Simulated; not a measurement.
# S8Bi4, r2SCAN: a self-consistent calculation at fixed positions

Program: an electronic-structure code (development build), plane waves with its own PAW datasets. The cell is disordered. It was generated, and needn't be a real material.

## Input

Lengths are in Å, energies in eV and positions fractional. Keys for the starting density, mixing and convergence are left out.

```yaml
crystal:
  lattice:
    - [7.210791, -0.273491, -0.980019]
    - [-0.070503, 4.980617, -0.807238]
    - [-0.747687, -0.580102, 8.555718]
  atoms:
    - { symbol: S, position: [0.752124, 0.133224, 0.199617] }
    - { symbol: S, position: [0.767689, 0.329189, 0.907404] }
    - { symbol: S, position: [0.373176, 0.081805, 0.079756] }
    - { symbol: S, position: [0.136633, 0.477992, 0.051064] }
    - { symbol: S, position: [0.536192, 0.860087, 0.665275] }
    - { symbol: S, position: [0.09261, 0.698376, 0.543988] }
    - { symbol: S, position: [0.887757, 0.651658, 0.232841] }
    - { symbol: S, position: [0.909144, 0.856006, 0.956689] }
    - { symbol: Bi, position: [0.49924, 0.696532, 0.29862] }
    - { symbol: Bi, position: [0.744874, 0.359743, 0.556209] }
    - { symbol: Bi, position: [0.176476, 0.139789, 0.366659] }
    - { symbol: Bi, position: [0.351395, 0.375169, 0.784084] }
kpoints:
  mp_grid: { grid: [3, 4, 3], shift: [0.5, 0.5, 0.5] }
magnetization:
  spin_polarized: false
scf:
  occupations: { method: fermi_dirac }
  lower_state_search: "off"
hamiltonian:
  pseudopotentials: { kind: paw }
  xc: r2scan
basis:
  ecutwfc: 500
```

## Result

- Free energy: -56883.6993 eV per cell, -4740.3083 eV per atom (its zero depends on the PAW datasets)
- Energy extrapolated to zero smearing: -56883.5657 eV per cell
- Valence electrons: 108
- k-points at the start of the run: 18
- Spin: not polarised

Electrons near each atom are the smooth valence density's integral over a sphere (radii in Å: S 1.32, Bi 1.40). The spheres may overlap, only waves up to 11 Å⁻¹ are summed, and the values aren't ionic charges.

| Atom | Electrons |
|---|---|
| S 1 | 5.03 |
| S 2 | 5.00 |
| S 3 | 5.05 |
| S 4 | 5.05 |
| S 5 | 5.06 |
| S 6 | 5.04 |
| S 7 | 5.03 |
| S 8 | 4.95 |
| Bi 9 | 12.61 |
| Bi 10 | 12.58 |
| Bi 11 | 12.58 |
| Bi 12 | 12.54 |

Long-wave Fourier components of the smooth valence density, as its integral over the cell times exp(-iG·r), in electrons:

| h k l | d, Å | Re | Im |
|---|---|---|---|
| 0 0 1 | 8.164 | -9.00 | -9.17 |
| 1 0 0 | 7.084 | -7.42 | -2.04 |
| 1 0 -1 | 6.088 | 3.74 | 1.90 |
| 0 1 0 | 4.901 | -9.70 | -9.93 |
| 1 0 1 | 4.830 | 0.46 | -6.07 |
| 0 1 -1 | 4.724 | -8.58 | 11.4 |
| 1 -1 0 | 4.195 | 5.49 | -1.30 |
| 0 0 2 | 4.082 | -6.41 | 5.13 |
| 1 1 -1 | 4.032 | 10.9 | 14.5 |
| 1 0 -2 | 3.951 | 5.09 | 7.63 |
| 1 1 0 | 3.884 | 0.05 | -7.07 |
| 1 -1 1 | 3.836 | 7.13 | 0.48 |
| 0 1 1 | 3.822 | 11.1 | -8.96 |
| 1 -1 -1 | 3.634 | -2.54 | 6.23 |

This state isn't known to be the ground state.
